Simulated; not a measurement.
# GaTe, LDA with spin-orbit coupling: a self-consistent calculation at fixed positions

Program: an electronic-structure code (development build), plane waves with its own PAW datasets. The cell is a known structure type with other elements put in, then strained and with its atoms displaced. It was generated, and needn't be a real material.

## Input

Lengths are in Å, energies in eV and positions fractional. Keys for the starting density, mixing and convergence are left out.

```yaml
crystal:
  lattice:
    - [0.000392, 3.117402, 3.120199]
    - [3.119821, 0.000139, 3.120452]
    - [3.119804, 3.117638, 0.000156]
  atoms:
    - { symbol: Ga, position: [0.959771, 0.055162, 0.970073] }
    - { symbol: Te, position: [0.228656, 0.291777, 0.212218] }
kpoints:
  mp_grid: { grid: [5, 5, 5], shift: [0.0, 0.0, 0.0] }
magnetization:
  noncollinear: true
  spin_orbit: true
scf:
  occupations: { method: methfessel_paxton, width: 0.2219 }
hamiltonian:
  pseudopotentials: { kind: paw_fr }
  xc: lda
basis:
  ecutwfc: 420
```

## Result

- Free energy: -10536.7247 eV per cell, -5268.3624 eV per atom (its zero depends on the PAW datasets)
- Energy extrapolated to zero smearing: -10536.7211 eV per cell
- Valence electrons: 29
- k-points at the start of the run: 63
- Spin: spinor wavefunctions, with every site's spin moment under 0.01 μB

Electrons near each atom are the smooth valence density's integral over a sphere (radii in Å: Ga 1.40, Te 1.40). The spheres may overlap, only waves up to 11 Å⁻¹ are summed, and the values aren't ionic charges.

| Atom | Electrons |
|---|---|
| Ga 1 | 12.00 |
| Te 2 | 14.13 |

Long-wave Fourier components of the smooth valence density, as the integral over the cell of the density times exp(-iG·r), in electrons:

| h k l | d, Å | Re | Im |
|---|---|---|---|
| 1 1 1 | 3.602 | 8.67 | 11.7 |
| 0 1 0 | 3.602 | 6.50 | -13.8 |
| 0 0 1 | 3.602 | 12.3 | -8.67 |
| 1 0 0 | 3.601 | 11.0 | -8.25 |
| 1 1 0 | 3.120 | -0.39 | 0.38 |
| 0 1 1 | 3.120 | -0.54 | -1.23 |
| 1 0 1 | 3.118 | -0.65 | 0.44 |
| 1 2 1 | 2.206 | 13.9 | -2.91 |
| 1 0 -1 | 2.206 | 14.2 | -0.22 |
| 0 1 -1 | 2.205 | 12.4 | -7.06 |
| 2 1 1 | 2.205 | 13.6 | 4.18 |
| 1 1 2 | 2.205 | 13.6 | 4.39 |
| 1 -1 0 | 2.205 | 12.4 | 6.84 |
| 2 2 1 | 1.881 | 6.47 | -5.46 |

This state isn't known to be the ground state.
